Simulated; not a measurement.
# Rh4O8Mg2, r2SCAN: a self-consistent calculation at fixed positions

Program: an electronic-structure code (development build), plane waves with its own PAW datasets. The cell matches entry 1539065 of the Crystallography Open Database, at 0.978 times its volume per atom.

## Input

Lengths are in Å, energies in eV and positions fractional. Keys for the starting density, mixing and convergence are left out.

```yaml
crystal:
  lattice:
    - [0.0, 4.233593, 4.233593]
    - [4.233593, 0.0, 4.233593]
    - [4.233593, 4.233593, 0.0]
  atoms:
    - { symbol: Rh, position: [0.625, 0.625, 0.625] }
    - { symbol: Rh, position: [0.125, 0.625, 0.625] }
    - { symbol: Rh, position: [0.625, 0.625, 0.125] }
    - { symbol: Rh, position: [0.625, 0.125, 0.625] }
    - { symbol: O, position: [0.38, 0.38, 0.38] }
    - { symbol: O, position: [0.39, 0.87, 0.87] }
    - { symbol: O, position: [0.38, 0.38, 0.86] }
    - { symbol: O, position: [0.87, 0.39, 0.87] }
    - { symbol: O, position: [0.86, 0.38, 0.38] }
    - { symbol: O, position: [0.87, 0.87, 0.87] }
    - { symbol: O, position: [0.38, 0.86, 0.38] }
    - { symbol: O, position: [0.87, 0.87, 0.39] }
    - { symbol: Mg, position: [0.0, 0.0, 0.0] }
    - { symbol: Mg, position: [0.25, 0.25, 0.25] }
kpoints:
  mp_grid: { grid: [4, 4, 4], shift: [0.0, 0.0, 0.0] }
magnetization:
  spin_polarized: false
scf:
  occupations: { method: fermi_dirac }
  lower_state_search: "off"
hamiltonian:
  pseudopotentials: { kind: paw }
  xc: r2scan
basis:
  ecutwfc: 500
```

## Result

- Free energy: -34062.2360 eV per cell, -2433.0169 eV per atom (its zero depends on the PAW datasets)
- Energy extrapolated to zero smearing: -34062.2357 eV per cell
- Valence electrons: 136
- k-points at the start of the run: 8
- Spin: not polarised

Electrons near each atom are the smooth valence density's integral over a sphere (radii in Å: Rh 1.40, O 0.95, Mg 1.40). The spheres may overlap, only waves up to 11 Å⁻¹ are summed, and the values aren't ionic charges.

| Atom | Electrons |
|---|---|
| Rh 1 | 16.53 |
| Rh 2 | 16.53 |
| Rh 3 | 16.53 |
| Rh 4 | 16.53 |
| O 5 | 5.74 |
| O 6 | 5.74 |
| O 7 | 5.74 |
| O 8 | 5.74 |
| O 9 | 5.74 |
| O 10 | 5.74 |
| O 11 | 5.74 |
| O 12 | 5.74 |
| Mg 13 | 10.19 |
| Mg 14 | 10.19 |

Long-wave Fourier components of the smooth valence density, as its integral over the cell times exp(-iG·r), in electrons:

| h k l | d, Å | Re | Im |
|---|---|---|---|
| 0 0 1 | 4.888 | -12.7 | 12.7 |
| 0 1 0 | 4.888 | -12.7 | 12.7 |
| 1 0 0 | 4.888 | -12.7 | 12.7 |
| 1 1 1 | 4.888 | -12.7 | -12.7 |
| 1 2 1 | 2.994 | 14.3 | 0.00 |
| 2 1 1 | 2.994 | 14.3 | 0.00 |
| 0 1 -1 | 2.994 | 14.3 | 0.00 |
| 1 0 -1 | 2.994 | 14.3 | 0.00 |
| 1 1 2 | 2.994 | 14.3 | 0.00 |
| 1 -1 0 | 2.994 | 14.3 | 0.00 |
| 0 1 2 | 2.553 | 19.3 | 19.3 |
| 0 2 1 | 2.553 | 19.3 | 19.3 |
| 1 0 2 | 2.553 | 19.3 | 19.3 |
| 1 1 -1 | 2.553 | 19.3 | -19.3 |

This state isn't known to be the ground state.
